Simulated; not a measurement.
# B4Ce2C4, PBE +U: a self-consistent calculation at fixed positions

Program: an electronic-structure code (development build), plane waves with its own PAW datasets. The cell is strained, with displaced atoms. It was generated, and needn't be a real material.

## Input

Lengths are in Å, energies in eV and positions fractional. Keys for the starting density, mixing and convergence are left out.

```yaml
crystal:
  lattice:
    - [5.448494, 0.046339, -0.036615]
    - [0.046339, 5.483016, 0.002581]
    - [-0.02622, 0.001848, 3.91674]
  atoms:
    - { symbol: B, position: [0.369304, 0.872207, 0.510164] }
    - { symbol: B, position: [0.146053, 0.358971, 0.500365] }
    - { symbol: B, position: [0.650364, 0.145692, 0.505977] }
    - { symbol: B, position: [0.859432, 0.636244, 0.499534] }
    - { symbol: Ce, position: [0.008735, 0.991732, 0.008513], spin: 1.0 }
    - { symbol: Ce, position: [0.506547, 0.504005, 0.992718], spin: 1.0 }
    - { symbol: C, position: [0.174656, 0.656286, 0.508827] }
    - { symbol: C, position: [0.327561, 0.15946, 0.515686] }
    - { symbol: C, position: [0.836388, 0.337851, 0.488279] }
    - { symbol: C, position: [0.656083, 0.839705, 0.514825] }
kpoints:
  mp_grid: { grid: [4, 4, 5], shift: [0.0, 0.0, 0.5] }
magnetization:
  spin_polarized: true
scf:
  occupations: { method: cold, width: 0.0794 }
  lower_state_search: full
hamiltonian:
  pseudopotentials: { kind: paw }
  xc: pbe
  hubbard:
    projectors: all-electron-ortho-atomic
    sites: [{ species: Ce, l: f, u_eff: 3.9 }]
basis:
  ecutwfc: 420
```

## Result

- Free energy: -14780.8561 eV per cell, -1478.0856 eV per atom (its zero depends on the PAW datasets)
- Energy extrapolated to zero smearing: -14780.8555 eV per cell
- Valence electrons: 52
- k-points at the start of the run: 42
- Spin: collinear
- Total spin moment of the cell: about 0.0 μB

Electrons near each atom are the smooth valence density's integral over a sphere (radii in Å: B 1.15, Ce 1.40, C 1.06). The spheres may overlap, only waves up to 11 Å⁻¹ are summed, and the values aren't ionic charges. The spin moments are the program's own, from other spheres that don't overlap.

| Atom | Electrons | Spin moment, μB |
|---|---|---|
| B 1 | 3.74 | 0.00 |
| B 2 | 3.71 | 0.00 |
| B 3 | 3.58 | 0.00 |
| B 4 | 3.51 | 0.00 |
| Ce 5 | 9.35 | -0.96 |
| Ce 6 | 9.37 | 0.96 |
| C 7 | 4.10 | 0.00 |
| C 8 | 4.26 | 0.00 |
| C 9 | 4.24 | 0.00 |
| C 10 | 4.22 | 0.00 |

Long-wave Fourier components of the smooth valence density, as its integral over the cell times exp(-iG·r), in electrons:

| h k l | d, Å | Re | Im |
|---|---|---|---|
| 0 1 0 | 5.482 | 0.00 | 0.41 |
| 1 0 0 | 5.447 | -0.25 | -0.29 |
| 0 0 1 | 3.917 | -6.27 | 0.67 |
| 1 1 0 | 3.897 | 6.89 | -0.90 |
| 1 -1 0 | 3.832 | 6.67 | -0.36 |
| 1 0 -1 | 3.200 | -0.16 | 0.99 |
| 0 1 1 | 3.188 | -0.30 | 0.48 |
| 0 1 -1 | 3.185 | 0.25 | 0.72 |
| 1 0 1 | 3.160 | 0.48 | -0.82 |
| 1 1 -1 | 2.775 | 12.5 | 0.52 |
| 1 -1 -1 | 2.753 | 12.1 | -0.90 |
| 1 1 1 | 2.751 | 11.9 | -0.37 |
| 0 2 0 | 2.741 | 3.10 | 0.17 |
| 1 -1 1 | 2.725 | 11.8 | -0.72 |

This state isn't known to be the ground state. An open f shell has many self-consistent states, and a run often ends in a higher one.
